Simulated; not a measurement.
# B2Lu, a composed functional: a self-consistent calculation at fixed positions

Program: an electronic-structure code (development build), plane waves with its own PAW datasets. The cell is strained, with displaced atoms. It was generated, and needn't be a real material.

## Input

Lengths are in Å, energies in eV and positions fractional. Keys for the starting density, mixing and convergence are left out.

```yaml
crystal:
  lattice:
    - [3.184594, 0.008602, 0.01223]
    - [-1.584847, 2.763221, -0.001604]
    - [0.013971, 0.005951, 3.659788]
  atoms:
    - { symbol: B, position: [0.340259, 0.641079, 0.418574] }
    - { symbol: B, position: [0.673841, 0.376704, 0.517919] }
    - { symbol: Lu, position: [0.956648, 0.063885, 0.968785] }
kpoints:
  mp_grid: { grid: [6, 6, 5], shift: [0.0, 0.0, 0.0] }
magnetization:
  spin_polarized: false
scf:
  occupations: { method: fermi_dirac }
  lower_state_search: "off"
hamiltonian:
  pseudopotentials: { kind: paw }
  xc: { exchange: slater, correlation: lyp }
basis:
  ecutwfc: 420
```

## Result

- Free energy: -14691.8338 eV per cell, -4897.2779 eV per atom (its zero depends on the PAW datasets)
- Energy extrapolated to zero smearing: -14691.8196 eV per cell
- Valence electrons: 31
- k-points at the start of the run: 92
- Spin: not polarised

Electrons near each atom are the smooth valence density's integral over a sphere (radii in Å: B 1.15, Lu 1.40). The spheres may overlap, only waves up to 11 Å⁻¹ are summed, and the values aren't ionic charges.

| Atom | Electrons |
|---|---|
| B 1 | 3.15 |
| B 2 | 3.13 |
| Lu 3 | 23.43 |

Long-wave Fourier components of the smooth valence density, as the integral over the cell of the density times exp(-iG·r), in electrons:

| h k l | d, Å | Re | Im |
|---|---|---|---|
| 0 0 1 | 3.660 | 15.4 | 3.05 |
| 0 1 0 | 2.768 | 13.4 | -6.31 |
| 1 0 0 | 2.767 | 14.5 | 4.47 |
| 1 -1 0 | 2.754 | 12.0 | 10.2 |
| 1 0 1 | 2.216 | 12.6 | 6.25 |
| 0 1 1 | 2.211 | 14.8 | -2.59 |
| 1 -1 1 | 2.206 | 9.69 | 10.7 |
| 0 1 -1 | 2.204 | 11.9 | -7.85 |
| 1 0 -1 | 2.198 | 14.7 | 0.76 |
| 1 -1 -1 | 2.195 | 12.1 | 6.28 |
| 0 0 2 | 1.830 | 10.9 | 4.50 |
| 1 1 0 | 1.600 | 9.61 | -1.25 |
| 1 -2 0 | 1.593 | 4.61 | 8.23 |
| 2 -1 0 | 1.592 | 5.58 | 7.58 |

This state isn't known to be the ground state.
